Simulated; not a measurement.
# S2CrK, PBEsol +U: a self-consistent calculation at fixed positions

Program: an electronic-structure code (development build), plane waves with its own PAW datasets. The cell is a known structure type with other elements put in, at an estimated volume. It was generated, and needn't be a real material.

## Input

Lengths are in Å, energies in eV and positions fractional. Keys for the starting density, mixing and convergence are left out.

```yaml
crystal:
  lattice:
    - [0.0, 3.733933, 0.0]
    - [3.23399, -1.866967, 0.0]
    - [-1.076448, 1.866967, -7.261386]
  atoms:
    - { symbol: S, position: [0.77273, 0.72715, 0.18169] }
    - { symbol: S, position: [0.22727, 0.27285, 0.81831] }
    - { symbol: Cr, position: [0.5, 0.0, 0.0] }
    - { symbol: K, position: [0.0, 0.5, 0.5] }
kpoints:
  mp_grid: { grid: [6, 6, 3], shift: [0.5, 0.5, 0.0] }
magnetization:
  spin_polarized: false
scf:
  occupations: { method: fermi_dirac }
  lower_state_search: "off"
hamiltonian:
  pseudopotentials: { kind: paw }
  xc: pbesol
  hubbard:
    projectors: all-electron-ortho-atomic
    sites: [{ species: Cr, l: d, u_eff: 2.52 }]
basis:
  ecutwfc: 420
```

## Result

- Free energy: -6634.1165 eV per cell, -1658.5291 eV per atom (its zero depends on the PAW datasets)
- Energy extrapolated to zero smearing: -6633.9971 eV per cell
- Valence electrons: 35
- k-points at the start of the run: 54
- Spin: not polarised

Electrons near each atom are the smooth valence density's integral over a sphere (radii in Å: S 1.32, Cr 1.40, K 1.40). The spheres may overlap, only waves up to 11 Å⁻¹ are summed, and the values aren't ionic charges.

| Atom | Electrons |
|---|---|
| S 1 | 5.27 |
| S 2 | 5.27 |
| Cr 3 | 13.07 |
| K 4 | 7.86 |

Eigenvalues of the Hubbard occupation matrices (for one spin):

- Cr 3 3d: 0.37 0.37 0.51 0.51 0.70

Long-wave Fourier components of the smooth valence density, as its integral over the cell times exp(-iG·r), in electrons:

| h k l | d, Å | Re | Im |
|---|---|---|---|
| 0 0 1 | 7.261 | 9.40 | 0.00 |
| 0 0 2 | 3.631 | 11.5 | 0.00 |
| 0 1 0 | 3.199 | 3.54 | 0.00 |
| 1 -1 1 | 3.199 | -3.54 | 0.00 |
| 1 0 0 | 3.199 | -3.54 | 0.00 |
| 1 -1 0 | 3.100 | -9.38 | 0.00 |
| 1 0 1 | 3.100 | -9.38 | 0.00 |
| 0 1 -1 | 3.100 | 9.38 | 0.00 |
| 0 1 1 | 2.781 | 17.3 | 0.00 |
| 1 0 -1 | 2.780 | -17.3 | 0.00 |
| 1 -1 2 | 2.780 | -17.3 | 0.00 |
| 1 0 2 | 2.597 | -1.51 | 0.00 |
| 1 -1 -1 | 2.597 | -1.51 | 0.00 |
| 0 1 -2 | 2.596 | 1.51 | 0.00 |

A later search on this cell and these settings reached a state 62 meV per atom lower, so the state above isn't the ground state.
